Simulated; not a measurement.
# FClBi, a composed functional: a self-consistent calculation at fixed positions

Program: an electronic-structure code (development build), plane waves with its own PAW datasets. The cell is a known structure type with other elements put in, at an estimated volume. It was generated, and needn't be a real material.

## Input

Lengths are in Å, energies in eV and positions fractional. Keys for the starting density, mixing and convergence are left out.

```yaml
crystal:
  lattice:
    - [3.70975, 0.0, 0.0]
    - [-1.854875, 3.212741, 0.0]
    - [0.0, 0.0, 5.834364]
  atoms:
    - { symbol: F, position: [0.6667, 0.3333, 0.4227] }
    - { symbol: Cl, position: [0.3333, 0.6667, 0.7214] }
    - { symbol: Bi, position: [0.0, 0.0, 0.0] }
kpoints:
  mp_grid: { grid: [4, 4, 2], shift: [0, 0, 0] }
magnetization:
  spin_polarized: false
scf:
  occupations: { method: fermi_dirac }
hamiltonian:
  pseudopotentials: { kind: paw }
  xc:
    exchange: pbe
    correlation: pbe
    exx: { coeff: 0.197, omega: 0.219 }
basis:
  ecutwfc: 420
```

## Result

The hybrid ran on the mesh above. Its free energy and density were then corrected to a 6×6×3 mesh, by adding the change that a PBE run showed between the two meshes.

- Free energy: -14285.9972 eV per cell, -4761.9991 eV per atom (its zero depends on the PAW datasets)
- Valence electrons: 29
- k-points at the start of the run: 14
- Spin: not polarised

Electrons near each atom are the smooth valence density's integral over a sphere (radii in Å: F 0.96, Cl 1.28, Bi 1.40). The spheres may overlap, only waves up to 11 Å⁻¹ are summed, and the values aren't ionic charges.

| Atom | Electrons |
|---|---|
| F 1 | 6.61 |
| Cl 2 | 6.18 |
| Bi 3 | 12.53 |

Long-wave Fourier components of the smooth valence density, as its integral over the cell times exp(-iG·r), in electrons:

| h k l | d, Å | Re | Im |
|---|---|---|---|
| 0 0 1 | 5.834 | 5.05 | 2.49 |
| 1 0 0 | 3.213 | 3.51 | 1.74 |
| 0 1 0 | 3.213 | 3.51 | -1.74 |
| 1 -1 0 | 3.213 | 3.50 | -1.74 |
| 0 0 2 | 2.917 | 7.71 | 3.55 |
| 0 1 1 | 2.814 | 4.99 | 3.32 |
| 0 1 -1 | 2.814 | 14.8 | 3.93 |
| 1 0 1 | 2.814 | 14.8 | -3.93 |
| 1 0 -1 | 2.814 | 4.99 | -3.32 |
| 1 -1 1 | 2.814 | 5.00 | 3.32 |
| 1 -1 -1 | 2.814 | 14.8 | 3.93 |
| 0 1 2 | 2.160 | 8.28 | -5.10 |
| 0 1 -2 | 2.160 | 1.30 | -2.04 |
| 1 0 2 | 2.160 | 1.30 | 2.04 |

This state isn't known to be the ground state.
